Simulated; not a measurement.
# N3Tm, PBE: a self-consistent calculation at fixed positions

Program: an electronic-structure code (development build), plane waves with its own PAW datasets. The cell is a known structure type with other elements put in, then strained and with its atoms displaced. It was generated, and needn't be a real material.

## Input

Lengths are in Å, energies in eV and positions fractional. Keys for the starting density, mixing and convergence are left out.

```yaml
crystal:
  lattice:
    - [3.570268, 0.030068, 0.069229]
    - [0.030068, 3.514897, -0.005217]
    - [0.069229, -0.005217, 3.631407]
  atoms:
    - { symbol: "N", position: [0.993572, 0.546247, 0.485896] }
    - { symbol: "N", position: [0.538877, 0.025601, 0.517533] }
    - { symbol: "N", position: [0.530591, 0.457534, 0.978763] }
    - { symbol: Tm, position: [0.081149, 0.96856, 0.045961] }
kpoints:
  mp_grid: { grid: [5, 5, 5], shift: [0.5, 0.0, 0.5] }
magnetization:
  spin_polarized: false
scf:
  occupations: { method: fermi_dirac }
  lower_state_search: "off"
hamiltonian:
  pseudopotentials: { kind: paw }
  xc: pbe
basis:
  ecutwfc: 420
```

## Result

- Free energy: -14057.9254 eV per cell, -3514.4814 eV per atom (its zero depends on the PAW datasets)
- Energy extrapolated to zero smearing: -14057.7854 eV per cell
- Valence electrons: 38
- k-points at the start of the run: 63
- Spin: not polarised

Electrons near each atom are the smooth valence density's integral over a sphere (radii in Å: N 1.02, Tm 1.40). The spheres may overlap, only waves up to 11 Å⁻¹ are summed, and the values aren't ionic charges.

| Atom | Electrons |
|---|---|
| N 1 | 4.41 |
| N 2 | 4.36 |
| N 3 | 4.39 |
| Tm 4 | 21.02 |

Long-wave Fourier components of the smooth valence density, as its integral over the cell times exp(-iG·r), in electrons:

| h k l | d, Å | Re | Im |
|---|---|---|---|
| 0 0 1 | 3.629 | 12.9 | -4.39 |
| 1 0 0 | 3.568 | 11.5 | -6.68 |
| 0 1 0 | 3.514 | 13.3 | 2.87 |
| 1 0 1 | 2.595 | 6.96 | -11.4 |
| 0 1 -1 | 2.529 | 9.46 | 5.30 |
| 1 1 0 | 2.525 | 10.9 | -2.33 |
| 0 1 1 | 2.521 | 11.4 | -2.18 |
| 1 0 -1 | 2.497 | 10.9 | -2.39 |
| 1 -1 0 | 2.483 | 7.64 | -10.8 |
| 1 1 1 | 2.098 | 16.0 | -7.78 |
| 1 -1 1 | 2.078 | 12.4 | -10.3 |
| 1 1 -1 | 2.049 | 17.6 | -1.66 |
| 1 -1 -1 | 2.022 | 16.2 | -5.32 |
| 0 0 2 | 1.815 | 13.4 | -5.27 |

This state isn't known to be the ground state.
